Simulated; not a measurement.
# Sr2Cl4O8, a composed functional: a self-consistent calculation at fixed positions

Program: an electronic-structure code (development build), plane waves with its own PAW datasets. The cell is strained, with displaced atoms. It was generated, and needn't be a real material.

## Input

Lengths are in Å, energies in eV and positions fractional. Keys for the starting density, mixing and convergence are left out.

```yaml
crystal:
  lattice:
    - [5.902746, -0.003586, 0.006573]
    - [2.955197, -6.296033, -0.003145]
    - [-0.006571, -0.00603, -5.951695]
  atoms:
    - { symbol: Sr, position: [0.251186, 0.498883, 0.751131] }
    - { symbol: Sr, position: [0.746849, 0.497765, 0.252857] }
    - { symbol: Cl, position: [0.578938, 0.851684, 0.751907] }
    - { symbol: Cl, position: [0.925168, 0.14687, 0.748687] }
    - { symbol: Cl, position: [0.421453, 0.149535, 0.250977] }
    - { symbol: Cl, position: [0.071612, 0.856684, 0.256743] }
    - { symbol: O, position: [0.487881, 0.711734, 0.900511] }
    - { symbol: O, position: [0.007631, 0.291524, 0.897521] }
    - { symbol: O, position: [0.70055, 0.291271, 0.598376] }
    - { symbol: O, position: [0.801205, 0.713382, 0.603654] }
    - { symbol: O, position: [0.504001, 0.291581, 0.102496] }
    - { symbol: O, position: [0.987013, 0.71342, 0.096708] }
    - { symbol: O, position: [0.299404, 0.712275, 0.396915] }
    - { symbol: O, position: [0.193638, 0.293594, 0.40096] }
kpoints:
  mp_grid: { grid: [4, 3, 3], shift: [0.0, 0.0, 0.5] }
magnetization:
  spin_polarized: false
scf:
  occupations: { method: fermi_dirac }
  lower_state_search: "off"
hamiltonian:
  pseudopotentials: { kind: paw }
  xc:
    exchange: { pbe: { weight: 1.0, kappa: 1.2, mu: 0.2282 } }
    correlation: lyp
basis:
  ecutwfc: 420
```

## Result

- Free energy: -15999.4316 eV per cell, -1142.8165 eV per atom (its zero depends on the PAW datasets)
- Energy extrapolated to zero smearing: -15999.4316 eV per cell
- Valence electrons: 96
- k-points at the start of the run: 19
- Spin: not polarised

Electrons near each atom are the smooth valence density's integral over a sphere (radii in Å: Sr 1.40, Cl 1.28, O 0.95). The spheres may overlap, only waves up to 11 Å⁻¹ are summed, and the values aren't ionic charges.

| Atom | Electrons |
|---|---|
| Sr 1 | 8.04 |
| Sr 2 | 8.04 |
| Cl 3 | 7.50 |
| Cl 4 | 7.43 |
| Cl 5 | 7.43 |
| Cl 6 | 7.39 |
| O 7 | 5.80 |
| O 8 | 5.80 |
| O 9 | 5.82 |
| O 10 | 5.85 |
| O 11 | 5.83 |
| O 12 | 5.75 |
| O 13 | 5.85 |
| O 14 | 5.80 |

Long-wave Fourier components of the smooth valence density, as its integral over the cell times exp(-iG·r), in electrons:

| h k l | d, Å | Re | Im |
|---|---|---|---|
| 0 1 0 | 6.294 | -13.1 | -0.09 |
| 0 0 1 | 5.952 | -0.25 | 0.09 |
| 1 1 0 | 5.347 | 0.11 | 0.03 |
| 1 0 0 | 5.342 | 0.26 | 0.07 |
| 0 1 1 | 4.329 | -0.32 | 0.27 |
| 0 1 -1 | 4.320 | 0.24 | 0.33 |
| 1 0 -1 | 3.981 | 6.20 | -0.41 |
| 1 1 -1 | 3.980 | -6.22 | 0.60 |
| 1 1 1 | 3.975 | 5.54 | -0.24 |
| 1 0 1 | 3.970 | -6.94 | 0.09 |
| 1 2 0 | 3.422 | -0.31 | 0.13 |
| 1 -1 0 | 3.418 | 0.57 | 0.26 |
| 0 2 0 | 3.147 | -25.7 | 1.22 |
| 0 0 2 | 2.976 | -11.2 | 0.62 |

This state isn't known to be the ground state.
